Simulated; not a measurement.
# PtF6Zn, a composed functional: a self-consistent calculation at fixed positions

Program: an electronic-structure code (development build), plane waves with its own PAW datasets. The cell is strained, with displaced atoms. It was generated, and needn't be a real material.

## Input

Lengths are in Å, energies in eV and positions fractional. Keys for the starting density, mixing and convergence are left out.

```yaml
crystal:
  lattice:
    - [2.464554, 4.3618, -0.075591]
    - [-2.38122, 4.313686, -0.037475]
    - [-0.063037, -2.952214, 4.493254]
  atoms:
    - { symbol: Pt, position: [0.999763, 0.991244, 0.999626] }
    - { symbol: F, position: [0.241609, 0.635814, 0.755384] }
    - { symbol: F, position: [0.854945, 0.233009, 0.728743] }
    - { symbol: F, position: [0.644678, 0.878952, 0.751398] }
    - { symbol: F, position: [0.768221, 0.358697, 0.258828] }
    - { symbol: F, position: [0.126408, 0.774452, 0.258479] }
    - { symbol: F, position: [0.346057, 0.130178, 0.250118] }
    - { symbol: Zn, position: [0.489793, 0.508338, 0.495913] }
kpoints:
  mp_grid: { grid: [5, 5, 4], shift: [0.5, 0.5, 0.0] }
magnetization:
  spin_polarized: false
scf:
  occupations: { method: fermi_dirac }
  lower_state_search: "off"
hamiltonian:
  pseudopotentials: { kind: paw }
  xc: { exchange: r2scan, correlation: pbesol }
basis:
  ecutwfc: 500
```

## Result

- Free energy: -20746.1768 eV per cell, -2593.2721 eV per atom (its zero depends on the PAW datasets)
- Energy extrapolated to zero smearing: -20746.1768 eV per cell
- Valence electrons: 72
- k-points at the start of the run: 51
- Spin: not polarised

Electrons near each atom are the smooth valence density's integral over a sphere (radii in Å: Pt 1.40, F 0.96, Zn 1.40). The spheres may overlap, only waves up to 11 Å⁻¹ are summed, and the values aren't ionic charges.

| Atom | Electrons |
|---|---|
| Pt 1 | 18.52 |
| F 2 | 6.85 |
| F 3 | 6.82 |
| F 4 | 6.91 |
| F 5 | 6.83 |
| F 6 | 6.89 |
| F 7 | 6.88 |
| Zn 8 | 12.19 |

Long-wave Fourier components of the smooth valence density, as the integral over the cell of the density times exp(-iG·r), in electrons:

| h k l | d, Å | Re | Im |
|---|---|---|---|
| 0 0 1 | 4.454 | 2.63 | -0.25 |
| 1 1 -1 | 4.157 | 6.27 | 1.14 |
| 1 0 0 | 4.032 | 5.36 | -0.33 |
| 0 1 0 | 4.003 | 5.80 | 0.74 |
| 1 0 -1 | 3.639 | 27.1 | 0.63 |
| 1 1 0 | 3.594 | 27.6 | 1.00 |
| 0 1 -1 | 3.552 | 26.7 | 1.05 |
| 1 1 -2 | 2.681 | 12.8 | 0.05 |
| 0 1 1 | 2.614 | 12.1 | 0.94 |
| 1 0 1 | 2.596 | 10.6 | -1.02 |
| 2 1 -1 | 2.504 | 3.01 | 0.66 |
| 1 2 -1 | 2.462 | 3.01 | 0.86 |
| 1 -1 0 | 2.422 | 3.29 | 0.36 |
| 1 0 -2 | 2.292 | -1.51 | 0.22 |

This state isn't known to be the ground state.
